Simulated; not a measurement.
# SrNiO3, PBE: a self-consistent calculation at fixed positions

Program: an electronic-structure code (development build), plane waves with its own PAW datasets. The cell is a known structure type with other elements put in, at an estimated volume. It was generated, and needn't be a real material.

## Input

Lengths are in Å, energies in eV and positions fractional. Keys for the starting density, mixing and convergence are left out.

```yaml
crystal:
  lattice:
    - [3.86245506, 0.0, 0.0]
    - [0.0, 3.86245506, 0.0]
    - [0.0, 0.0, 3.86245506]
  atoms:
    - { symbol: Sr, position: [0.0, 0.0, 0.0] }
    - { symbol: Ni, position: [0.5, 0.5, 0.5] }
    - { symbol: O, position: [0.5, 0.5, 0.0] }
    - { symbol: O, position: [0.0, 0.5, 0.5] }
    - { symbol: O, position: [0.5, 0.0, 0.5] }
kpoints:
  mp_grid: { grid: [5, 5, 5], shift: [0.0, 0.0, 0.0] }
magnetization:
  spin_polarized: false
scf:
  occupations: { method: fermi_dirac }
  lower_state_search: "off"
hamiltonian:
  pseudopotentials: { kind: paw }
  xc: pbe
basis:
  ecutwfc: 420
```

## Result

- Free energy: -11086.3927 eV per cell, -2217.2785 eV per atom (its zero depends on the PAW datasets)
- Energy extrapolated to zero smearing: -11086.2741 eV per cell
- Valence electrons: 46
- k-points at the start of the run: 10
- Spin: not polarised

Electrons near each atom are the smooth valence density's integral over a sphere (radii in Å: Sr 1.40, Ni 1.38, O 0.95). The spheres may overlap, only waves up to 11 Å⁻¹ are summed, and the values aren't ionic charges.

| Atom | Electrons |
|---|---|
| Sr 1 | 8.00 |
| Ni 2 | 18.47 |
| O 3 | 5.60 |
| O 4 | 5.60 |
| O 5 | 5.60 |

Long-wave Fourier components of the smooth valence density, as the integral over the cell of the density times exp(-iG·r), in electrons:

| h k l | d, Å | Re | Im |
|---|---|---|---|
| 0 0 1 | 3.862 | -13.8 | 0.00 |
| 0 1 0 | 3.862 | -13.8 | 0.00 |
| 1 0 0 | 3.862 | -13.8 | 0.00 |
| 0 1 1 | 2.731 | 12.7 | 0.00 |
| 0 1 -1 | 2.731 | 12.7 | 0.00 |
| 1 0 1 | 2.731 | 12.7 | 0.00 |
| 1 0 -1 | 2.731 | 12.7 | 0.00 |
| 1 1 0 | 2.731 | 12.7 | 0.00 |
| 1 -1 0 | 2.731 | 12.7 | 0.00 |
| 1 1 1 | 2.230 | 1.94 | 0.00 |
| 1 1 -1 | 2.230 | 1.94 | 0.00 |
| 1 -1 1 | 2.230 | 1.94 | 0.00 |
| 1 -1 -1 | 2.230 | 1.94 | 0.00 |
| 0 0 2 | 1.931 | 20.7 | 0.00 |

This state isn't known to be the ground state. Spin polarisation was switched off, and a magnetic state may lie much lower.
